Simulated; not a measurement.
# Ag6F24Au6, a composed functional: a self-consistent calculation at fixed positions

Program: an electronic-structure code (development build), plane waves with its own PAW datasets. The cell is a slab in vacuum. It was generated, and needn't be a real material.

## Input

Lengths are in Å, energies in eV and positions fractional. Keys for the starting density, mixing and convergence are left out.

```yaml
crystal:
  lattice:
    - [5.676443, 0.0, 0.0]
    - [0.0424, 5.609691, 0.0]
    - [0.0, 0.0, 31.51943993]
  atoms:
    - { symbol: Ag, position: [0.3064, 0.67742, 0.27004763] }
    - { symbol: Ag, position: [0.756101, 0.204131, 0.43833543] }
    - { symbol: Ag, position: [0.212265, 0.712384, 0.60610854] }
    - { symbol: Ag, position: [0.812129, 0.183268, 0.26967484] }
    - { symbol: Ag, position: [0.27103, 0.705223, 0.43890298] }
    - { symbol: Ag, position: [0.723397, 0.213562, 0.60533564] }
    - { symbol: F, position: [0.92508, 0.871779, 0.39396813] }
    - { symbol: F, position: [0.384731, 0.386273, 0.5623608] }
    - { symbol: F, position: [0.847773, 0.892899, 0.72994356] }
    - { symbol: F, position: [0.439952, 0.023426, 0.39497722] }
    - { symbol: F, position: [0.881934, 0.548819, 0.5615879] }
    - { symbol: F, position: [0.35033, 0.068522, 0.72785752] }
    - { symbol: F, position: [0.605309, 0.534401, 0.39328689] }
    - { symbol: F, position: [0.061542, 0.039722, 0.56037699] }
    - { symbol: F, position: [0.517429, 0.559364, 0.73032516] }
    - { symbol: F, position: [0.113375, 0.359684, 0.39504244] }
    - { symbol: F, position: [0.557048, 0.87876, 0.5620453] }
    - { symbol: F, position: [0.012799, 0.3928, 0.72863571] }
    - { symbol: F, position: [0.133471, 0.362071, 0.31320314] }
    - { symbol: F, position: [0.582003, 0.87461, 0.48164604] }
    - { symbol: F, position: [0.037353, 0.384905, 0.64798969] }
    - { symbol: F, position: [0.636499, 0.521285, 0.31347106] }
    - { symbol: F, position: [0.080645, 0.043122, 0.48150415] }
    - { symbol: F, position: [0.533244, 0.569251, 0.64695416] }
    - { symbol: F, position: [0.462538, 0.033649, 0.31269287] }
    - { symbol: F, position: [0.915448, 0.540429, 0.4825767] }
    - { symbol: F, position: [0.365528, 0.043636, 0.65007837] }
    - { symbol: F, position: [0.96099, 0.859137, 0.31410383] }
    - { symbol: F, position: [0.409149, 0.370887, 0.48166014] }
    - { symbol: F, position: [0.87564, 0.880264, 0.64986862] }
    - { symbol: Au, position: [0.786652, 0.700655, 0.35560073] }
    - { symbol: Au, position: [0.247207, 0.200783, 0.52202017] }
    - { symbol: Au, position: [0.695544, 0.72217, 0.68981091] }
    - { symbol: Au, position: [0.290292, 0.197815, 0.35317451] }
    - { symbol: Au, position: [0.743029, 0.714504, 0.51978607] }
    - { symbol: Au, position: [0.198084, 0.220151, 0.68848455] }
kpoints:
  mp_grid: { grid: [3, 3, 1], shift: [0.0, 0.0, 0.0] }
magnetization:
  spin_polarized: false
scf:
  occupations: { method: cold, width: 0.0976 }
  lower_state_search: "off"
hamiltonian:
  pseudopotentials: { kind: paw }
  xc: { exchange: r2scan, correlation: pbesol }
efield:
  axis: 3
  dipole_correction: true
  amplitude: 0.19
basis:
  ecutwfc: 500
```

## Result

- Free energy: -144177.2482 eV per cell, -4004.9236 eV per atom (its zero depends on the PAW datasets)
- Energy extrapolated to zero smearing: -144177.2585 eV per cell
- Valence electrons: 396
- k-points at the start of the run: 5
- Spin: not polarised

Electrons near each atom are the smooth valence density's integral over a sphere (radii in Å: Ag 1.40, F 0.96, Au 1.40). The spheres may overlap, only waves up to 11 Å⁻¹ are summed, and the values aren't ionic charges.

| Atom | Electrons |
|---|---|
| Ag 1 | 17.75 |
| Ag 2 | 17.78 |
| Ag 3 | 17.77 |
| Ag 4 | 17.76 |
| Ag 5 | 17.78 |
| Ag 6 | 17.75 |
| F 7 | 6.90 |
| F 8 | 6.82 |
| F 9 | 6.76 |
| F 10 | 6.81 |
| F 11 | 6.85 |
| F 12 | 6.84 |
| F 13 | 6.81 |
| F 14 | 6.80 |
| F 15 | 6.71 |
| F 16 | 6.77 |
| F 17 | 6.75 |
| F 18 | 6.69 |
| F 19 | 6.85 |
| F 20 | 6.90 |
| F 21 | 6.83 |
| F 22 | 6.79 |
| F 23 | 6.83 |
| F 24 | 6.81 |
| F 25 | 6.80 |
| F 26 | 6.83 |
| F 27 | 6.81 |
| F 28 | 6.79 |
| F 29 | 6.81 |
| F 30 | 6.80 |
| Au 31 | 19.09 |
| Au 32 | 18.98 |
| Au 33 | 18.79 |
| Au 34 | 18.90 |
| Au 35 | 19.18 |
| Au 36 | 19.09 |

Long-wave Fourier components of the smooth valence density, as the integral over the cell of the density times exp(-iG·r), in electrons:

| h k l | d, Å | Re | Im |
|---|---|---|---|
| 0 0 1 | 31.519 | -251 | -3.79 |
| 0 0 2 | 15.760 | -1.78 | -0.36 |
| 0 0 3 | 10.507 | 82.7 | 3.57 |
| 0 0 4 | 7.880 | 3.62 | 0.97 |
| 0 0 5 | 6.304 | -53.4 | -3.06 |
| 1 0 0 | 5.676 | -1.05 | 0.15 |
| 0 1 0 | 5.610 | 1.53 | 1.09 |
| 1 0 1 | 5.586 | 1.65 | 0.96 |
| 1 0 -1 | 5.586 | 0.80 | -1.17 |
| 0 1 1 | 5.523 | -3.24 | -0.87 |
| 0 1 -1 | 5.523 | -0.27 | -1.73 |
| 1 0 2 | 5.340 | -2.98 | -2.21 |
| 1 0 -2 | 5.340 | 0.30 | 2.86 |
| 0 1 2 | 5.285 | 2.52 | 1.30 |

This state isn't known to be the ground state.
